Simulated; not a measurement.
# Eu2Cl4, PBE +U: a self-consistent calculation at fixed positions

Program: an electronic-structure code (development build), plane waves with its own PAW datasets. The cell is a known structure type with other elements put in, at an estimated volume. It was generated, and needn't be a real material.

## Input

Lengths are in Å, energies in eV and positions fractional. Keys for the starting density, mixing and convergence are left out.

```yaml
crystal:
  lattice:
    - [3.43382181, 3.43382181, 0.0]
    - [-3.43382181, 3.43382181, 0.0]
    - [0.0, 0.0, 6.86764362]
  atoms:
    - { symbol: Eu, position: [0.0, 0.0, 0.0], spin: 7.0 }
    - { symbol: Eu, position: [0.5, 0.5, 0.5], spin: 7.0 }
    - { symbol: Cl, position: [0.5, 0.0, 0.25] }
    - { symbol: Cl, position: [0.0, 0.5, 0.75] }
    - { symbol: Cl, position: [0.5, 0.0, 0.75] }
    - { symbol: Cl, position: [0.0, 0.5, 0.25] }
kpoints:
  mp_grid: { grid: [4, 4, 3], shift: [0.0, 0.0, 0.0] }
magnetization:
  spin_polarized: true
scf:
  occupations: { method: gaussian, width: 0.0153 }
hamiltonian:
  pseudopotentials: { kind: paw }
  xc: pbe
  hubbard:
    projectors: all-electron-ortho-atomic
    sites: [{ species: Eu, l: f, u_eff: 4.39 }]
basis:
  ecutwfc: 420
```

## Result

- Free energy: -21865.0351 eV per cell, -3644.1725 eV per atom (its zero depends on the PAW datasets)
- Energy extrapolated to zero smearing: -21865.0351 eV per cell
- Valence electrons: 62
- k-points at the start of the run: 12
- Spin: collinear
- Total spin moment of the cell: about 14.0 μB

Electrons near each atom are the smooth valence density's integral over a sphere (radii in Å: Eu 1.40, Cl 1.28). The spheres may overlap, only waves up to 11 Å⁻¹ are summed, and the values aren't ionic charges. The spin moments are the program's own, from other spheres that don't overlap.

| Atom | Electrons | Spin moment, μB |
|---|---|---|
| Eu 1 | 14.81 | 6.89 |
| Eu 2 | 14.81 | 6.89 |
| Cl 3 | 6.28 | -0.01 |
| Cl 4 | 6.28 | -0.01 |
| Cl 5 | 6.28 | -0.01 |
| Cl 6 | 6.28 | -0.01 |

Long-wave Fourier components of the smooth valence density, as the integral over the cell of the density times exp(-iG·r), in electrons:

| h k l | d, Å | Re | Im |
|---|---|---|---|
| 0 1 1 | 3.965 | 23.9 | 0.00 |
| 0 1 -1 | 3.965 | 23.9 | 0.00 |
| 1 0 1 | 3.965 | 23.9 | 0.00 |
| 1 0 -1 | 3.965 | 23.9 | 0.00 |
| 0 0 2 | 3.434 | 4.93 | 0.00 |
| 1 1 0 | 3.434 | 4.93 | 0.00 |
| 1 -1 0 | 3.434 | 4.93 | 0.00 |
| 0 2 0 | 2.428 | 25.7 | 0.00 |
| 1 1 2 | 2.428 | 25.7 | 0.00 |
| 1 1 -2 | 2.428 | 25.7 | 0.00 |
| 1 -1 2 | 2.428 | 25.7 | 0.00 |
| 1 -1 -2 | 2.428 | 25.7 | 0.00 |
| 2 0 0 | 2.428 | 25.7 | 0.00 |
| 0 1 3 | 2.071 | 12.9 | 0.00 |

This state isn't known to be the ground state.
